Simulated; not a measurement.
# F15Mo5, PBE: a self-consistent calculation at fixed positions

Program: an electronic-structure code (development build), plane waves with its own PAW datasets. The cell is a slab in vacuum. It was generated, and needn't be a real material.

## Input

Lengths are in Å, energies in eV and positions fractional. Keys for the starting density, mixing and convergence are left out.

```yaml
crystal:
  lattice:
    - [3.977212, 0.0, 0.0]
    - [0.226876, 4.034095, 0.0]
    - [0.0, 0.0, 35.88297826]
  atoms:
    - { symbol: F, position: [0.017736, 0.491093, 0.25261482] }
    - { symbol: F, position: [0.084356, 0.502563, 0.36984678] }
    - { symbol: F, position: [0.100319, 0.41724, 0.47384312] }
    - { symbol: F, position: [0.21971, 0.368309, 0.5822149] }
    - { symbol: F, position: [0.291421, 0.385209, 0.70071002] }
    - { symbol: F, position: [0.047933, 0.982633, 0.31057539] }
    - { symbol: F, position: [0.175416, 0.902206, 0.41726899] }
    - { symbol: F, position: [0.207425, 0.898602, 0.53160727] }
    - { symbol: F, position: [0.243076, 0.91353, 0.64169011] }
    - { symbol: F, position: [0.286877, 0.823367, 0.74738518] }
    - { symbol: F, position: [0.534468, 0.976884, 0.25898978] }
    - { symbol: F, position: [0.635974, 0.984841, 0.36613538] }
    - { symbol: F, position: [0.651967, 0.972585, 0.47768437] }
    - { symbol: F, position: [0.692356, 0.903846, 0.58551867] }
    - { symbol: F, position: [0.784799, 0.839059, 0.69889459] }
    - { symbol: Mo, position: [0.989061, 0.008673, 0.25490527] }
    - { symbol: Mo, position: [0.084376, 0.023916, 0.36476539] }
    - { symbol: Mo, position: [0.160444, 0.936936, 0.47757342] }
    - { symbol: Mo, position: [0.208939, 0.918742, 0.5897018] }
    - { symbol: Mo, position: [0.323069, 0.887895, 0.69591791] }
kpoints:
  mp_grid: { grid: [5, 5, 1], shift: [0.5, 0.5, 0.0] }
magnetization:
  spin_polarized: false
scf:
  occupations: { method: fermi_dirac }
hamiltonian:
  pseudopotentials: { kind: paw }
  xc: pbe
basis:
  ecutwfc: 420
efield:
  axis: 3
  dipole_correction: true
```

## Result

- Free energy: -36899.8632 eV per cell, -1844.9932 eV per atom (its zero depends on the PAW datasets)
- Energy extrapolated to zero smearing: -36899.4874 eV per cell
- Valence electrons: 175
- k-points at the start of the run: 13
- Spin: not polarised

Electrons near each atom are the smooth valence density's integral over a sphere (radii in Å: F 0.96, Mo 1.40). The spheres may overlap, only waves up to 11 Å⁻¹ are summed, and the values aren't ionic charges.

| Atom | Electrons |
|---|---|
| F 1 | 6.75 |
| F 2 | 6.76 |
| F 3 | 6.75 |
| F 4 | 6.79 |
| F 5 | 6.74 |
| F 6 | 6.77 |
| F 7 | 6.74 |
| F 8 | 6.76 |
| F 9 | 6.82 |
| F 10 | 6.69 |
| F 11 | 6.80 |
| F 12 | 6.82 |
| F 13 | 6.77 |
| F 14 | 6.78 |
| F 15 | 6.79 |
| Mo 16 | 13.07 |
| Mo 17 | 13.32 |
| Mo 18 | 12.95 |
| Mo 19 | 13.35 |
| Mo 20 | 13.29 |

Long-wave Fourier components of the smooth valence density, as the integral over the cell of the density times exp(-iG·r), in electrons:

| h k l | d, Å | Re | Im |
|---|---|---|---|
| 0 0 1 | 35.883 | -99.9 | -8.00 |
| 0 0 2 | 17.942 | -16.7 | -2.81 |
| 0 0 3 | 11.961 | 31.3 | 7.59 |
| 0 0 4 | 8.971 | 16.7 | 6.66 |
| 0 0 5 | 7.177 | -15.9 | -6.77 |
| 0 0 6 | 5.981 | -18.4 | -15.4 |
| 0 0 7 | 5.126 | 9.89 | 10.2 |
| 0 0 8 | 4.485 | 24.4 | 40.6 |
| 0 1 0 | 4.034 | 67.8 | 28.5 |
| 0 1 1 | 4.009 | -56.3 | -23.4 |
| 0 1 -1 | 4.009 | -25.2 | -7.93 |
| 0 0 9 | 3.987 | -23.1 | -74.4 |
| 1 0 0 | 3.971 | 31.7 | -51.9 |
| 1 0 1 | 3.947 | -0.68 | 5.82 |

This state isn't known to be the ground state.
